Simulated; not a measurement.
# Sn8Ho4Cu2K2, PBEsol: a self-consistent calculation at fixed positions

Program: an electronic-structure code (development build), plane waves with its own PAW datasets. The cell is a known structure type with other elements put in, at an estimated volume. It was generated, and needn't be a real material.

## Input

Lengths are in Å, energies in eV and positions fractional. Keys for the starting density, mixing and convergence are left out.

```yaml
crystal:
  lattice:
    - [4.121578, 0.0, 0.0]
    - [2.060789, -6.967885, 0.0]
    - [0.0, 0.0, -14.343897]
  atoms:
    - { symbol: Sn, position: [0.4365, 0.127, 0.75] }
    - { symbol: Sn, position: [0.5635, 0.873, 0.25] }
    - { symbol: Sn, position: [0.0, 0.0, 0.0] }
    - { symbol: Sn, position: [0.0, 0.0, 0.5] }
    - { symbol: Sn, position: [0.734, 0.532, 0.8887] }
    - { symbol: Sn, position: [0.266, 0.468, 0.3887] }
    - { symbol: Sn, position: [0.266, 0.468, 0.1113] }
    - { symbol: Sn, position: [0.734, 0.532, 0.6113] }
    - { symbol: Ho, position: [0.63424, 0.73152, 0.06436] }
    - { symbol: Ho, position: [0.36576, 0.26848, 0.56436] }
    - { symbol: Ho, position: [0.36576, 0.26848, 0.93564] }
    - { symbol: Ho, position: [0.63424, 0.73152, 0.43564] }
    - { symbol: Cu, position: [0.8397, 0.3206, 0.75] }
    - { symbol: Cu, position: [0.1603, 0.6794, 0.25] }
    - { symbol: K, position: [0.1129, 0.7742, 0.75] }
    - { symbol: K, position: [0.8871, 0.2258, 0.25] }
kpoints:
  mp_grid: { grid: [5, 3, 2], shift: [0.0, 0.5, 0.5] }
magnetization:
  spin_polarized: false
scf:
  occupations: { method: fermi_dirac, width: 0.0977 }
  lower_state_search: "off"
hamiltonian:
  pseudopotentials: { kind: paw }
  xc: pbesol
basis:
  ecutwfc: 420
```

## Result

- Free energy: -108629.9620 eV per cell, -6789.3726 eV per atom (its zero depends on the PAW datasets)
- Energy extrapolated to zero smearing: -108628.6638 eV per cell
- Valence electrons: 252
- k-points at the start of the run: 8
- Spin: not polarised

Electrons near each atom are the smooth valence density's integral over a sphere (radii in Å: Sn 1.40, Ho 1.40, Cu 1.40, K 1.40). The spheres may overlap, only waves up to 11 Å⁻¹ are summed, and the values aren't ionic charges.

| Atom | Electrons |
|---|---|
| Sn 1 | 12.45 |
| Sn 2 | 12.45 |
| Sn 3 | 12.31 |
| Sn 4 | 12.31 |
| Sn 5 | 12.42 |
| Sn 6 | 12.42 |
| Sn 7 | 12.42 |
| Sn 8 | 12.42 |
| Ho 9 | 19.18 |
| Ho 10 | 19.18 |
| Ho 11 | 19.18 |
| Ho 12 | 19.18 |
| Cu 13 | 18.82 |
| Cu 14 | 18.82 |
| K 15 | 7.92 |
| K 16 | 7.92 |

Long-wave Fourier components of the smooth valence density, as its integral over the cell times exp(-iG·r), in electrons:

| h k l | d, Å | Re | Im |
|---|---|---|---|
| 0 0 2 | 7.172 | 9.67 | 0.00 |
| 0 1 0 | 6.968 | -28.4 | 0.00 |
| 0 1 1 | 6.268 | 57.3 | 0.00 |
| 0 1 -1 | 6.268 | -57.3 | 0.00 |
| 0 1 2 | 4.998 | 6.18 | 0.00 |
| 0 1 -2 | 4.998 | 6.18 | 0.00 |
| 1 0 0 | 3.952 | -18.1 | 0.00 |
| 1 1 0 | 3.952 | -18.1 | 0.00 |
| 0 1 3 | 3.942 | 21.0 | 0.00 |
| 0 1 -3 | 3.942 | -21.0 | 0.00 |
| 1 0 1 | 3.810 | -18.1 | 0.00 |
| 1 0 -1 | 3.810 | 18.1 | 0.00 |
| 1 1 1 | 3.810 | 18.1 | 0.00 |
| 1 1 -1 | 3.810 | -18.1 | 0.00 |

This state isn't known to be the ground state.
